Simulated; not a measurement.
# Ge4Pt4Se4, LDA: a self-consistent calculation at fixed positions

Program: an electronic-structure code (development build), plane waves with its own PAW datasets. The cell is strained, with displaced atoms. It was generated, and needn't be a real material.

## Input

Lengths are in Å, energies in eV and positions fractional. Keys for the starting density, mixing and convergence are left out.

```yaml
crystal:
  lattice:
    - [5.997234, -0.188312, -0.023869]
    - [-0.190096, 6.125376, -0.029808]
    - [-0.023777, -0.029415, 5.899494]
  atoms:
    - { symbol: Ge, position: [0.410388, 0.124822, 0.584171] }
    - { symbol: Ge, position: [0.620581, 0.848191, 0.100127] }
    - { symbol: Ge, position: [0.082393, 0.128349, 0.137964] }
    - { symbol: Ge, position: [0.887183, 0.887624, 0.587] }
    - { symbol: Pt, position: [0.006353, 0.729473, 0.014086] }
    - { symbol: Pt, position: [0.001556, 0.235632, 0.478486] }
    - { symbol: Pt, position: [0.477261, 0.766573, 0.503864] }
    - { symbol: Pt, position: [0.534194, 0.298733, 0.012146] }
    - { symbol: Se, position: [0.606729, 0.421772, 0.402294] }
    - { symbol: Se, position: [0.425498, 0.630373, 0.843538] }
    - { symbol: Se, position: [0.868151, 0.365033, 0.888477] }
    - { symbol: Se, position: [0.113991, 0.633226, 0.356272] }
kpoints:
  mp_grid: { grid: [3, 3, 3], shift: [0.0, 0.0, 0.0] }
magnetization:
  spin_polarized: false
scf:
  occupations: { method: cold, width: 0.0607 }
  lower_state_search: "off"
hamiltonian:
  pseudopotentials: { kind: paw }
  xc: lda
basis:
  ecutwfc: 420
```

## Result

- Free energy: -87377.1767 eV per cell, -7281.4314 eV per atom (its zero depends on the PAW datasets)
- Energy extrapolated to zero smearing: -87377.1761 eV per cell
- Valence electrons: 192
- k-points at the start of the run: 14
- Spin: not polarised

Electrons near each atom are the smooth valence density's integral over a sphere (radii in Å: Ge 1.40, Pt 1.40, Se 1.40). The spheres may overlap, only waves up to 11 Å⁻¹ are summed, and the values aren't ionic charges.

| Atom | Electrons |
|---|---|
| Ge 1 | 13.11 |
| Ge 2 | 13.09 |
| Ge 3 | 13.35 |
| Ge 4 | 13.13 |
| Pt 5 | 17.29 |
| Pt 6 | 17.34 |
| Pt 7 | 17.63 |
| Pt 8 | 17.33 |
| Se 9 | 15.38 |
| Se 10 | 15.62 |
| Se 11 | 15.61 |
| Se 12 | 15.53 |

Long-wave Fourier components of the smooth valence density, as the integral over the cell of the density times exp(-iG·r), in electrons:

| h k l | d, Å | Re | Im |
|---|---|---|---|
| 0 1 0 | 6.116 | -10.8 | 4.58 |
| 1 0 0 | 5.988 | -2.23 | 7.74 |
| 0 0 1 | 5.899 | -4.79 | -6.72 |
| 1 -1 0 | 4.419 | 1.24 | 2.40 |
| 0 1 -1 | 4.268 | -9.09 | 0.56 |
| 0 1 1 | 4.224 | -9.42 | -0.40 |
| 1 0 -1 | 4.220 | 6.96 | 19.9 |
| 1 0 1 | 4.185 | -0.18 | -2.39 |
| 1 1 0 | 4.151 | 15.4 | -7.93 |
| 1 -1 1 | 3.539 | -6.41 | -15.9 |
| 1 -1 -1 | 3.535 | 1.94 | -10.4 |
| 1 1 -1 | 3.416 | -2.08 | 8.21 |
| 1 1 1 | 3.375 | 6.03 | 13.5 |
| 0 2 0 | 3.058 | -40.6 | 1.34 |

This state isn't known to be the ground state.
